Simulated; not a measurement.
# CaTiO3, a composed functional: a self-consistent calculation at fixed positions

Program: an electronic-structure code (development build), plane waves with its own PAW datasets. The cell is strained, with displaced atoms. It was generated, and needn't be a real material.

## Input

Lengths are in Å, energies in eV and positions fractional. Keys for the starting density, mixing and convergence are left out.

```yaml
crystal:
  lattice:
    - [3.966078, 0.004653, 0.060607]
    - [0.004653, 3.763971, 0.085927]
    - [0.060607, 0.085927, 3.892387]
  atoms:
    - { symbol: Ca, position: [0.996715, 0.036444, 0.97881] }
    - { symbol: Ti, position: [0.50691, 0.492991, 0.490707], spin: 1.0 }
    - { symbol: O, position: [0.046015, 0.489881, 0.447638] }
    - { symbol: O, position: [0.521808, 0.038941, 0.477037] }
    - { symbol: O, position: [0.504368, 0.46999, 0.973643] }
kpoints:
  mp_grid: { grid: [3, 3, 3], shift: [0, 0, 0] }
magnetization:
  spin_polarized: true
scf:
  occupations: { method: fermi_dirac, width: 0.1182 }
hamiltonian:
  pseudopotentials: { kind: paw }
  xc:
    exchange: pbe
    correlation: pbe
    exx: { coeff: 0.442, omega: 0.318 }
basis:
  ecutwfc: 420
```

## Result

The hybrid ran on the mesh above. Its free energy and density were then corrected to a 5×5×5 mesh, by adding the change that a PBE run showed between the two meshes.

- Free energy: -6026.2331 eV per cell, -1205.2466 eV per atom (its zero depends on the PAW datasets)
- Valence electrons: 40
- k-points at the start of the run: 14
- Spin: collinear, with every site's spin moment under 0.01 μB

Electrons near each atom are the smooth valence density's integral over a sphere (radii in Å: Ca 1.40, Ti 1.40, O 0.95). The spheres may overlap, only waves up to 11 Å⁻¹ are summed, and the values aren't ionic charges.

| Atom | Electrons |
|---|---|
| Ca 1 | 8.31 |
| Ti 2 | 12.48 |
| O 3 | 5.81 |
| O 4 | 5.90 |
| O 5 | 5.82 |

Long-wave Fourier components of the smooth valence density, as the integral over the cell of the density times exp(-iG·r), in electrons:

| h k l | d, Å | Re | Im |
|---|---|---|---|
| 1 0 0 | 3.965 | -7.11 | -0.14 |
| 0 0 1 | 3.888 | -6.67 | -1.16 |
| 0 1 0 | 3.761 | -7.05 | -4.45 |
| 1 0 1 | 2.820 | 7.56 | 0.15 |
| 0 1 1 | 2.766 | 7.37 | 0.76 |
| 1 0 -1 | 2.734 | 8.04 | 0.94 |
| 1 1 0 | 2.731 | 7.65 | 2.23 |
| 1 -1 0 | 2.727 | 7.36 | 0.81 |
| 0 1 -1 | 2.645 | 6.99 | -1.43 |
| 1 1 1 | 2.293 | 9.40 | 0.00 |
| 1 -1 -1 | 2.244 | 8.43 | -2.43 |
| 1 -1 1 | 2.221 | 8.91 | 2.33 |
| 1 1 -1 | 2.180 | 7.86 | -4.64 |
| 2 0 0 | 1.982 | 16.7 | -2.94 |

This state isn't known to be the ground state. A hybrid can settle in a wrong state on a partly filled d or f shell, so these values are doubtful.
